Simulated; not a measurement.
# Zn2As2N4H8, a composed functional: a self-consistent calculation at fixed positions

Program: an electronic-structure code (development build), plane waves with its own PAW datasets. The cell is a known structure type with other elements put in, at an estimated volume. It was generated, and needn't be a real material.

## Input

Lengths are in Å, energies in eV and positions fractional. Keys for the starting density, mixing and convergence are left out.

```yaml
crystal:
  lattice:
    - [4.07478, 0.0, 0.0]
    - [0.0, 6.664585, 0.0]
    - [-1.093817, 0.0, 6.962718]
  atoms:
    - { symbol: Zn, position: [0.7668, 0.9555, 0.5505] }
    - { symbol: Zn, position: [0.2332, 0.4555, 0.4495] }
    - { symbol: As, position: [0.78305, 0.3284, 0.62736] }
    - { symbol: As, position: [0.21695, 0.8284, 0.37264] }
    - { symbol: "N", position: [0.831, 0.836, 0.8168] }
    - { symbol: "N", position: [0.169, 0.336, 0.1832] }
    - { symbol: H, position: [0.812, 0.689093, 0.805491] }
    - { symbol: H, position: [0.188, 0.189093, 0.194509] }
    - { symbol: H, position: [0.057964, 0.866337, 0.880531] }
    - { symbol: H, position: [0.942036, 0.366337, 0.119469] }
    - { symbol: "N", position: [0.606, 0.904, 0.9323] }
    - { symbol: "N", position: [0.394, 0.404, 0.0677] }
    - { symbol: H, position: [0.602, 0.0404, 0.9186] }
    - { symbol: H, position: [0.398, 0.5404, 0.0814] }
    - { symbol: H, position: [0.7532, 0.8815, 0.0581] }
    - { symbol: H, position: [0.2468, 0.3815, 0.9419] }
kpoints:
  mp_grid: { grid: [5, 3, 3], shift: [0.5, 0.0, 0.5] }
magnetization:
  spin_polarized: false
scf:
  occupations: { method: fermi_dirac }
  lower_state_search: "off"
hamiltonian:
  pseudopotentials: { kind: paw }
  xc: { exchange: r2scan, correlation: pbesol }
basis:
  ecutwfc: 500
```

## Result

- Free energy: -18073.2911 eV per cell, -1129.5807 eV per atom (its zero depends on the PAW datasets)
- Energy extrapolated to zero smearing: -18073.1884 eV per cell
- Valence electrons: 82
- k-points at the start of the run: 16
- Spin: not polarised

Electrons near each atom are the smooth valence density's integral over a sphere (radii in Å: Zn 1.40, As 1.40, N 1.02, H 0.66). The spheres may overlap, only waves up to 11 Å⁻¹ are summed, and the values aren't ionic charges.

| Atom | Electrons |
|---|---|
| Zn 1 | 11.36 |
| Zn 2 | 11.36 |
| As 3 | 13.99 |
| As 4 | 13.99 |
| N 5 | 5.73 |
| N 6 | 5.73 |
| H 7 | 1.04 |
| H 8 | 1.04 |
| H 9 | 1.04 |
| H 10 | 1.04 |
| N 11 | 5.73 |
| N 12 | 5.73 |
| H 13 | 1.20 |
| H 14 | 1.20 |
| H 15 | 1.02 |
| H 16 | 1.02 |

Long-wave Fourier components of the smooth valence density, as its integral over the cell times exp(-iG·r), in electrons:

| h k l | d, Å | Re | Im |
|---|---|---|---|
| 0 0 1 | 6.963 | -23.0 | 0.00 |
| 0 1 1 | 4.814 | 3.98 | 4.97 |
| 0 1 -1 | 4.814 | -3.98 | -4.97 |
| 1 0 0 | 4.025 | 5.11 | 0.00 |
| 1 0 -1 | 3.746 | 21.5 | 0.00 |
| 0 0 2 | 3.481 | 14.7 | 0.00 |
| 1 1 0 | 3.446 | 4.54 | 15.1 |
| 1 -1 0 | 3.446 | -4.54 | 15.1 |
| 0 2 0 | 3.332 | 2.42 | 41.8 |
| 1 0 1 | 3.272 | -37.1 | 0.00 |
| 1 1 -1 | 3.265 | -13.3 | -2.09 |
| 1 -1 -1 | 3.265 | 13.3 | -2.09 |
| 0 1 2 | 3.086 | -23.3 | 7.74 |
| 0 1 -2 | 3.086 | 23.3 | -7.74 |

This state isn't known to be the ground state.
